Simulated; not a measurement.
# Zr2Si2O8, a composed functional: a self-consistent calculation at fixed positions

Program: an electronic-structure code (development build), plane waves with its own PAW datasets. The cell is a known structure type with other elements put in, then strained and with its atoms displaced. It was generated, and needn't be a real material.

## Input

Lengths are in Å, energies in eV and positions fractional. Keys for the starting density, mixing and convergence are left out.

```yaml
crystal:
  lattice:
    - [-3.296362, 3.294109, 3.000366]
    - [3.297206, -3.285772, 2.992107]
    - [3.296337, 3.285747, -2.991178]
  atoms:
    - { symbol: Zr, position: [0.870858, 0.121995, 0.745944] }
    - { symbol: Zr, position: [0.118284, 0.875651, 0.249721] }
    - { symbol: Si, position: [0.3718, 0.631063, 0.75286] }
    - { symbol: Si, position: [0.62566, 0.378386, 0.256834] }
    - { symbol: O, position: [0.250712, 0.190456, 0.063587] }
    - { symbol: O, position: [0.191738, 0.626392, 0.928619] }
    - { symbol: O, position: [0.622089, 0.187979, 0.424875] }
    - { symbol: O, position: [0.190263, 0.258805, 0.564145] }
    - { symbol: O, position: [0.738379, 0.796824, 0.933031] }
    - { symbol: O, position: [0.80058, 0.732174, 0.435743] }
    - { symbol: O, position: [0.372393, 0.803443, 0.563555] }
    - { symbol: O, position: [0.804998, 0.369941, 0.064328] }
kpoints:
  mp_grid: { grid: [4, 4, 4], shift: [0.5, 0.0, 0.0] }
magnetization:
  spin_polarized: false
scf:
  occupations: { method: methfessel_paxton, width: 0.088 }
  lower_state_search: "off"
hamiltonian:
  pseudopotentials: { kind: paw }
  xc: { exchange: r2scan, correlation: pbesol }
basis:
  ecutwfc: 500
```

## Result

- Free energy: -14267.0452 eV per cell, -1188.9204 eV per atom (its zero depends on the PAW datasets)
- Energy extrapolated to zero smearing: -14267.0452 eV per cell
- Valence electrons: 80
- k-points at the start of the run: 32
- Spin: not polarised

Electrons near each atom are the smooth valence density's integral over a sphere (radii in Å: Zr 1.40, Si 1.40, O 0.95). The spheres may overlap, only waves up to 11 Å⁻¹ are summed, and the values aren't ionic charges.

| Atom | Electrons |
|---|---|
| Zr 1 | 10.10 |
| Zr 2 | 10.11 |
| Si 3 | 7.37 |
| Si 4 | 7.35 |
| O 5 | 5.92 |
| O 6 | 5.97 |
| O 7 | 5.97 |
| O 8 | 5.93 |
| O 9 | 5.94 |
| O 10 | 5.98 |
| O 11 | 5.96 |
| O 12 | 5.92 |

Long-wave Fourier components of the smooth valence density, as the integral over the cell of the density times exp(-iG·r), in electrons:

| h k l | d, Å | Re | Im |
|---|---|---|---|
| 1 -1 0 | 4.657 | 0.36 | 0.06 |
| 0 0 1 | 4.657 | -0.21 | -0.04 |
| 1 0 0 | 4.437 | 8.18 | 0.36 |
| 0 1 0 | 4.435 | 7.82 | 0.28 |
| 1 0 -1 | 4.434 | 7.97 | -0.04 |
| 0 1 -1 | 4.424 | -7.50 | 0.23 |
| 1 -1 -1 | 3.297 | 21.2 | -0.12 |
| 1 -1 1 | 3.290 | -21.0 | -0.53 |
| 1 1 -1 | 2.996 | 0.24 | -0.09 |
| 0 1 1 | 2.646 | -4.44 | -0.36 |
| 2 -1 -1 | 2.646 | -3.24 | 0.19 |
| 1 0 1 | 2.645 | 4.42 | 0.08 |
| 2 -1 0 | 2.645 | 4.86 | -0.22 |
| 1 -2 0 | 2.644 | 3.59 | -0.34 |

This state isn't known to be the ground state.
